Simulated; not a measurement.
# F6FeNb, r2SCAN +U: a self-consistent calculation at fixed positions

Program: an electronic-structure code (development build), plane waves with its own PAW datasets. The cell matches entry 1000244 of the Crystallography Open Database, at 1.002 times its volume per atom.

## Input

Lengths are in Å, energies in eV and positions fractional. Keys for the starting density, mixing and convergence are left out.

```yaml
crystal:
  lattice:
    - [2.69842409, 1.55793446, 4.71754486]
    - [-2.69842409, 1.55793446, 4.71754486]
    - [0.0, -3.11586893, 4.71754486]
  atoms:
    - { symbol: F, position: [0.3557, 0.1713, 0.7379] }
    - { symbol: F, position: [0.7379, 0.3557, 0.1713] }
    - { symbol: F, position: [0.1713, 0.7379, 0.3557] }
    - { symbol: F, position: [0.6443, 0.8287, 0.2621] }
    - { symbol: F, position: [0.2621, 0.6443, 0.8287] }
    - { symbol: F, position: [0.8287, 0.2621, 0.6443] }
    - { symbol: Fe, position: [0.0, 0.0, 0.0] }
    - { symbol: Nb, position: [0.5, 0.5, 0.5] }
kpoints:
  mp_grid: { grid: [4, 4, 4], shift: [0.5, 0.5, 0.5] }
magnetization:
  spin_polarized: true
scf:
  occupations: { method: fermi_dirac, width: 0.1045 }
hamiltonian:
  pseudopotentials: { kind: paw }
  xc: r2scan
  hubbard:
    projectors: all-electron-ortho-atomic
    sites:
      - { species: Fe, l: d, u_eff: 4.74 }
      - { species: Nb, l: d, u_eff: 2.61 }
basis:
  ecutwfc: 500
```

## Result

- Free energy: -13910.9476 eV per cell, -1738.8684 eV per atom (its zero depends on the PAW datasets)
- Energy extrapolated to zero smearing: -13910.9475 eV per cell
- Valence electrons: 71
- k-points at the start of the run: 32 (the crystal's symmetry wasn't imposed)
- Spin: collinear
- Total spin moment of the cell: about 3.0 μB

Electrons near each atom are the smooth valence density's integral over a sphere (radii in Å: F 0.96, Fe 1.40, Nb 1.40). The spheres may overlap, only waves up to 11 Å⁻¹ are summed, and the values aren't ionic charges. The spin moments are the program's own, from other spheres that don't overlap.

| Atom | Electrons | Spin moment, μB |
|---|---|---|
| F 1 | 6.81 | 0.01 |
| F 2 | 6.82 | -0.01 |
| F 3 | 6.81 | 0.01 |
| F 4 | 6.81 | 0.01 |
| F 5 | 6.82 | -0.01 |
| F 6 | 6.81 | 0.01 |
| Fe 7 | 15.00 | 3.56 |
| Nb 8 | 12.32 | -0.46 |

Long-wave Fourier components of the smooth valence density, as its integral over the cell times exp(-iG·r), in electrons:

| h k l | d, Å | Re | Im |
|---|---|---|---|
| 1 1 1 | 4.718 | 0.47 | 0.00 |
| 0 1 0 | 4.438 | 1.41 | 0.00 |
| 1 0 0 | 4.438 | 1.36 | 0.00 |
| 0 0 1 | 4.438 | 1.43 | 0.00 |
| 0 1 1 | 3.900 | 29.2 | 0.00 |
| 1 0 1 | 3.900 | 29.2 | 0.00 |
| 1 1 0 | 3.900 | 29.2 | 0.00 |
| 1 2 1 | 2.821 | 10.2 | 0.00 |
| 2 1 1 | 2.821 | 10.3 | 0.00 |
| 1 1 2 | 2.821 | 10.2 | 0.00 |
| 1 -1 0 | 2.698 | 3.51 | 0.00 |
| 0 1 -1 | 2.698 | 3.42 | 0.00 |
| 1 0 -1 | 2.698 | 3.54 | 0.00 |
| 1 2 2 | 2.421 | 5.83 | 0.00 |

This state isn't known to be the ground state.
